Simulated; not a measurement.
# La2Al8Co2, PBE: a self-consistent calculation at fixed positions

Program: an electronic-structure code (development build), plane waves with its own PAW datasets. The cell matches entry 1529171 of the Crystallography Open Database, at 0.992 times its volume per atom.

## Input

Lengths are in Å, energies in eV and positions fractional. Keys for the starting density, mixing and convergence are left out.

```yaml
crystal:
  lattice:
    - [7.679241, 0.0, 0.0]
    - [0.0, 4.070466, 0.0]
    - [0.0, 0.0, 7.003157]
  atoms:
    - { symbol: La, position: [0.25, 0.0, 0.388] }
    - { symbol: La, position: [0.75, 0.0, 0.612] }
    - { symbol: Al, position: [0.0, 0.0, 0.0] }
    - { symbol: Al, position: [0.5, 0.0, 0.0] }
    - { symbol: Al, position: [0.25, 0.5, 0.022] }
    - { symbol: Al, position: [0.75, 0.5, 0.978] }
    - { symbol: Co, position: [0.25, 0.0, 0.813] }
    - { symbol: Co, position: [0.75, 0.0, 0.187] }
    - { symbol: Al, position: [0.061, 0.5, 0.708] }
    - { symbol: Al, position: [0.439, 0.5, 0.708] }
    - { symbol: Al, position: [0.561, 0.5, 0.292] }
    - { symbol: Al, position: [0.939, 0.5, 0.292] }
kpoints:
  mp_grid: { grid: [3, 5, 3], shift: [0.0, 0.0, 0.0] }
magnetization:
  spin_polarized: false
scf:
  occupations: { method: fermi_dirac }
  lower_state_search: "off"
hamiltonian:
  pseudopotentials: { kind: paw }
  xc: pbe
basis:
  ecutwfc: 420
```

## Result

- Free energy: -27058.5455 eV per cell, -2254.8788 eV per atom (its zero depends on the PAW datasets)
- Energy extrapolated to zero smearing: -27058.4879 eV per cell
- Valence electrons: 80
- k-points at the start of the run: 12
- Spin: not polarised

Electrons near each atom are the smooth valence density's integral over a sphere (radii in Å: La 1.40, Al 1.40, Co 1.39). The spheres may overlap, only waves up to 11 Å⁻¹ are summed, and the values aren't ionic charges.

| Atom | Electrons |
|---|---|
| La 1 | 8.26 |
| La 2 | 8.26 |
| Al 3 | 2.36 |
| Al 4 | 2.36 |
| Al 5 | 2.30 |
| Al 6 | 2.30 |
| Co 7 | 17.02 |
| Co 8 | 17.02 |
| Al 9 | 2.15 |
| Al 10 | 2.15 |
| Al 11 | 2.15 |
| Al 12 | 2.15 |

Long-wave Fourier components of the smooth valence density, as its integral over the cell times exp(-iG·r), in electrons:

| h k l | d, Å | Re | Im |
|---|---|---|---|
| 0 0 1 | 7.003 | 5.42 | 0.00 |
| 1 0 1 | 5.175 | 20.6 | 0.00 |
| 1 0 -1 | 5.175 | -20.6 | 0.00 |
| 0 1 0 | 4.071 | 35.9 | 0.00 |
| 2 0 0 | 3.840 | -36.5 | 0.00 |
| 0 1 1 | 3.519 | 3.73 | 0.00 |
| 0 1 -1 | 3.519 | 3.73 | 0.00 |
| 0 0 2 | 3.502 | -17.2 | 0.00 |
| 2 0 1 | 3.367 | -3.65 | 0.00 |
| 2 0 -1 | 3.367 | -3.65 | 0.00 |
| 1 1 1 | 3.199 | 17.7 | 0.00 |
| 1 1 -1 | 3.199 | -17.7 | 0.00 |
| 1 -1 1 | 3.199 | 17.7 | 0.00 |
| 1 -1 -1 | 3.199 | -17.7 | 0.00 |

This state isn't known to be the ground state.
